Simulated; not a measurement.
# SbMn2Na3O6, PBE with spin-orbit coupling: a self-consistent calculation at fixed positions

Program: an electronic-structure code (development build), plane waves with its own PAW datasets. The cell is strained, with displaced atoms. It was generated, and needn't be a real material.

## Input

Lengths are in Å, energies in eV and positions fractional. Keys for the starting density, mixing and convergence are left out.

```yaml
crystal:
  lattice:
    - [2.878234, 4.943522, 0.006564]
    - [2.793822, -4.89466, -0.093956]
    - [2.005528, -0.0407, -5.589457]
  atoms:
    - { symbol: Sb, position: [0.998748, 0.005101, 0.999298] }
    - { symbol: Mn, position: [0.676145, 0.334716, 0.98387] }
    - { symbol: Mn, position: [0.3262, 0.656138, 0.99417] }
    - { symbol: Na, position: [0.488213, 0.494455, 0.505147] }
    - { symbol: Na, position: [0.825714, 0.167434, 0.507833] }
    - { symbol: Na, position: [0.155659, 0.832631, 0.492975] }
    - { symbol: O, position: [0.620756, 0.927221, 0.218383] }
    - { symbol: O, position: [0.076599, 0.364128, 0.78944] }
    - { symbol: O, position: [0.38249, 0.075069, 0.801332] }
    - { symbol: O, position: [0.908923, 0.613776, 0.212374] }
    - { symbol: O, position: [0.779156, 0.765734, 0.797803] }
    - { symbol: O, position: [0.26326, 0.260717, 0.182965] }
kpoints:
  mp_grid: { grid: [4, 4, 3], shift: [0.5, 0.5, 0.5] }
magnetization:
  noncollinear: true
  spin_orbit: true
scf:
  occupations: { method: fermi_dirac, width: 0.0637 }
hamiltonian:
  pseudopotentials: { kind: paw_fr }
  xc: pbe
basis:
  ecutwfc: 420
```

## Result

- Free energy: -22147.1767 eV per cell, -1845.5981 eV per atom (its zero depends on the PAW datasets)
- Energy extrapolated to zero smearing: -22147.0733 eV per cell
- Valence electrons: 108
- k-points at the start of the run: 24
- Spin: spinor wavefunctions, with every site's spin moment under 0.01 μB

Electrons near each atom are the smooth valence density's integral over a sphere (radii in Å: Sb 1.40, Mn 1.40, Na 1.40, O 0.95). The spheres may overlap, only waves up to 11 Å⁻¹ are summed, and the values aren't ionic charges.

| Atom | Electrons |
|---|---|
| Sb 1 | 13.58 |
| Mn 2 | 14.14 |
| Mn 3 | 14.09 |
| Na 4 | 8.40 |
| Na 5 | 8.32 |
| Na 6 | 8.31 |
| O 7 | 5.59 |
| O 8 | 5.68 |
| O 9 | 5.61 |
| O 10 | 5.60 |
| O 11 | 5.63 |
| O 12 | 5.61 |

Long-wave Fourier components of the smooth valence density, as its integral over the cell times exp(-iG·r), in electrons:

| h k l | d, Å | Re | Im |
|---|---|---|---|
| 0 0 1 | 5.557 | 24.2 | 2.19 |
| 1 -1 0 | 4.918 | 2.96 | 0.30 |
| 1 0 0 | 4.718 | 2.09 | 0.53 |
| 0 1 0 | 4.627 | 0.17 | -1.61 |
| 1 0 1 | 4.296 | 1.10 | -0.12 |
| 0 1 1 | 4.286 | 1.99 | -1.36 |
| 1 -1 -1 | 3.722 | 0.21 | 0.52 |
| 1 -1 1 | 3.645 | 0.20 | 0.20 |
| 1 0 -1 | 3.155 | -1.32 | -1.21 |
| 0 1 -1 | 3.104 | -4.48 | -1.35 |
| 2 -1 0 | 2.819 | 8.56 | -2.77 |
| 1 1 1 | 2.811 | 5.52 | 0.96 |
| 0 1 2 | 2.807 | -4.45 | -0.74 |
| 1 0 2 | 2.793 | -2.91 | -2.05 |

A later search on this cell and these settings reached a state 390 meV per atom lower, so the state above isn't the ground state.
